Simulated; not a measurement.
# Sb2NiCe, PBE: a self-consistent calculation at fixed positions

Program: an electronic-structure code (development build), plane waves with its own PAW datasets. The cell is a crystal's, with a point defect. It was generated, and needn't be a real material.

## Input

Lengths are in Å, energies in eV and positions fractional. Keys for the starting density, mixing and convergence are left out.

```yaml
crystal:
  lattice:
    - [-0.021712, 4.123729, -0.006266]
    - [4.231547, -0.021712, 0.002745]
    - [2.101758, 2.058221, -4.811587]
  atoms:
    - { symbol: Sb, position: [0.392121, 0.353989, 0.248657] }
    - { symbol: Sb, position: [0.628237, 0.617564, 0.760613] }
    - { symbol: Ni, position: [0.270002, 0.76752, 0.49695], spin: 2.0 }
    - { symbol: Ce, position: [0.975798, 0.98117, 0.023295], spin: 1.0 }
kpoints:
  mp_grid: { grid: [5, 5, 4], shift: [0.0, 0.0, 0.5] }
magnetization:
  spin_polarized: true
scf:
  occupations: { method: fermi_dirac }
  lower_state_search: "off"
hamiltonian:
  pseudopotentials: { kind: paw }
  xc: pbe
basis:
  ecutwfc: 420
```

## Result

- Free energy: -25385.0654 eV per cell, -6346.2664 eV per atom (its zero depends on the PAW datasets)
- Energy extrapolated to zero smearing: -25384.9919 eV per cell
- Valence electrons: 60
- k-points at the start of the run: 50
- Spin: collinear, with every site's spin moment under 0.01 μB

Electrons near each atom are the smooth valence density's integral over a sphere (radii in Å: Sb 1.40, Ni 1.38, Ce 1.40). The spheres may overlap, only waves up to 11 Å⁻¹ are summed, and the values aren't ionic charges.

| Atom | Electrons |
|---|---|
| Sb 1 | 13.65 |
| Sb 2 | 13.62 |
| Ni 3 | 18.14 |
| Ce 4 | 9.45 |

Long-wave Fourier components of the smooth valence density, as the integral over the cell of the density times exp(-iG·r), in electrons:

| h k l | d, Å | Re | Im |
|---|---|---|---|
| 0 0 1 | 4.810 | -7.24 | -1.51 |
| 0 1 0 | 3.875 | -6.21 | 14.5 |
| 0 1 1 | 3.871 | -11.1 | -16.2 |
| 1 0 1 | 3.794 | -6.77 | 16.4 |
| 1 0 0 | 3.786 | -11.1 | -12.9 |
| 1 -1 0 | 2.969 | 8.14 | -2.31 |
| 1 1 1 | 2.938 | 8.50 | 3.41 |
| 0 1 -1 | 2.557 | 12.4 | -10.2 |
| 0 1 2 | 2.554 | 13.6 | 12.2 |
| 1 0 2 | 2.535 | 12.5 | -14.1 |
| 1 -1 1 | 2.530 | 14.9 | -0.17 |
| 1 0 -1 | 2.528 | 14.7 | 12.9 |
| 1 -1 -1 | 2.523 | 17.4 | -0.09 |
| 1 1 2 | 2.509 | 16.4 | -2.56 |

This state isn't known to be the ground state. An open f shell has many self-consistent states, and a run often ends in a higher one.
